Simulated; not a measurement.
# Ag2Ga2Se4, PBE0: a self-consistent calculation at fixed positions

Program: an electronic-structure code (development build), plane waves with its own PAW datasets. The cell is a known structure type with other elements put in, then strained and with its atoms displaced. It was generated, and needn't be a real material.

## Input

Lengths are in Å, energies in eV and positions fractional. Keys for the starting density, mixing and convergence are left out.

```yaml
crystal:
  lattice:
    - [-0.104061, 6.054157, -0.015006]
    - [6.090921, -0.104061, -0.057684]
    - [3.045034, 2.988472, -5.49744]
  atoms:
    - { symbol: Ag, position: [0.013115, 0.982151, 0.002448] }
    - { symbol: Ag, position: [0.726777, 0.239578, 0.520385] }
    - { symbol: Ga, position: [0.487668, 0.466509, 0.015687] }
    - { symbol: Ga, position: [0.243847, 0.748951, 0.492304] }
    - { symbol: Se, position: [0.380297, 0.433263, 0.739963] }
    - { symbol: Se, position: [0.579405, 0.126327, 0.27159] }
    - { symbol: Se, position: [0.898501, 0.811442, 0.751797] }
    - { symbol: Se, position: [0.182356, 0.596237, 0.248581] }
kpoints:
  mp_grid: { grid: [2, 2, 2], shift: [0, 0, 0] }
magnetization:
  spin_polarized: false
scf:
  occupations: { method: fermi_dirac }
hamiltonian:
  pseudopotentials: { kind: paw }
  xc: pbe0
basis:
  ecutwfc: 420
```

## Result

The hybrid ran on the mesh above. Its free energy and density were then corrected to a 4×4×4 mesh, by adding the change that a PBE run showed between the two meshes.

- Free energy: -44639.2086 eV per cell, -5579.9011 eV per atom (its zero depends on the PAW datasets)
- Valence electrons: 128
- k-points at the start of the run: 8
- Spin: not polarised

Electrons near each atom are the smooth valence density's integral over a sphere (radii in Å: Ag 1.40, Ga 1.40, Se 1.40). The spheres may overlap, only waves up to 11 Å⁻¹ are summed, and the values aren't ionic charges.

| Atom | Electrons |
|---|---|
| Ag 1 | 17.94 |
| Ag 2 | 18.00 |
| Ga 3 | 12.23 |
| Ga 4 | 12.25 |
| Se 5 | 15.16 |
| Se 6 | 15.16 |
| Se 7 | 15.14 |
| Se 8 | 15.15 |

Long-wave Fourier components of the smooth valence density, as the integral over the cell of the density times exp(-iG·r), in electrons:

| h k l | d, Å | Re | Im |
|---|---|---|---|
| 0 0 1 | 5.460 | -2.41 | 0.36 |
| 0 1 1 | 5.361 | -2.86 | 1.87 |
| 1 0 1 | 5.305 | 2.13 | 0.44 |
| 1 0 0 | 5.281 | -2.16 | -4.37 |
| 0 1 0 | 5.275 | -2.76 | -0.49 |
| 1 -1 0 | 4.367 | -0.51 | -5.58 |
| 1 1 1 | 4.220 | 0.71 | 0.77 |
| 1 -1 -1 | 3.427 | 42.1 | -42.4 |
| 1 -1 1 | 3.394 | 51.7 | 37.6 |
| 1 1 2 | 3.367 | 44.0 | -44.3 |
| 1 1 0 | 3.312 | 45.8 | 50.7 |
| 0 1 2 | 3.151 | 9.55 | -3.73 |
| 1 0 2 | 3.127 | 7.88 | 8.00 |
| 1 0 -1 | 3.112 | 13.5 | -12.1 |

This state isn't known to be the ground state.
